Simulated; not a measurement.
# HgRu2I4, r2SCAN: a self-consistent calculation at fixed positions

Program: an electronic-structure code (development build), plane waves with its own PAW datasets. The cell is a known structure type with other elements put in, then strained and with its atoms displaced. It was generated, and needn't be a real material.

## Input

Lengths are in Å, energies in eV and positions fractional. Keys for the starting density, mixing and convergence are left out.

```yaml
crystal:
  lattice:
    - [6.271335, -0.025172, -0.017578]
    - [-0.025172, 6.351807, -0.026276]
    - [-0.017737, -0.026514, 6.340191]
  atoms:
    - { symbol: Hg, position: [0.001683, 0.995465, 0.00073] }
    - { symbol: Ru, position: [0.997699, 0.495403, 0.499693] }
    - { symbol: Ru, position: [0.495056, 0.005224, 0.489276] }
    - { symbol: I, position: [0.251121, 0.245429, 0.272282] }
    - { symbol: I, position: [0.26239, 0.743961, 0.728387] }
    - { symbol: I, position: [0.75506, 0.737916, 0.277992] }
    - { symbol: I, position: [0.740547, 0.249895, 0.720751] }
kpoints:
  mp_grid: { grid: [3, 3, 3], shift: [0.5, 0.5, 0.5] }
magnetization:
  spin_polarized: false
scf:
  occupations: { method: fermi_dirac, width: 0.0127 }
  lower_state_search: "off"
hamiltonian:
  pseudopotentials: { kind: paw }
  xc: r2scan
basis:
  ecutwfc: 500
```

## Result

- Free energy: -55717.7320 eV per cell, -7959.6760 eV per atom (its zero depends on the PAW datasets)
- Energy extrapolated to zero smearing: -55717.7295 eV per cell
- Valence electrons: 120
- k-points at the start of the run: 14
- Spin: not polarised

Electrons near each atom are the smooth valence density's integral over a sphere (radii in Å: Hg 1.40, Ru 1.40, I 1.40). The spheres may overlap, only waves up to 11 Å⁻¹ are summed, and the values aren't ionic charges.

| Atom | Electrons |
|---|---|
| Hg 1 | 18.61 |
| Ru 2 | 14.99 |
| Ru 3 | 15.01 |
| I 4 | 15.13 |
| I 5 | 15.09 |
| I 6 | 15.11 |
| I 7 | 15.11 |

Long-wave Fourier components of the smooth valence density, as its integral over the cell times exp(-iG·r), in electrons:

| h k l | d, Å | Re | Im |
|---|---|---|---|
| 0 1 0 | 6.351 | 16.5 | -0.41 |
| 0 0 1 | 6.340 | -19.9 | -1.06 |
| 1 0 0 | 6.271 | 16.0 | -0.40 |
| 0 1 -1 | 4.506 | 16.3 | 2.17 |
| 1 -1 0 | 4.481 | -9.15 | -2.39 |
| 1 0 -1 | 4.471 | 16.0 | 0.30 |
| 0 1 1 | 4.468 | 15.8 | 0.63 |
| 1 0 1 | 4.446 | 16.0 | -2.38 |
| 1 1 0 | 4.445 | -9.13 | -0.83 |
| 1 -1 1 | 3.662 | 34.5 | -45.0 |
| 1 1 -1 | 3.656 | 37.8 | -46.0 |
| 1 -1 -1 | 3.656 | 39.2 | 45.4 |
| 1 1 1 | 3.623 | 35.6 | 47.2 |
| 0 2 0 | 3.176 | -8.61 | -2.38 |

This state isn't known to be the ground state.
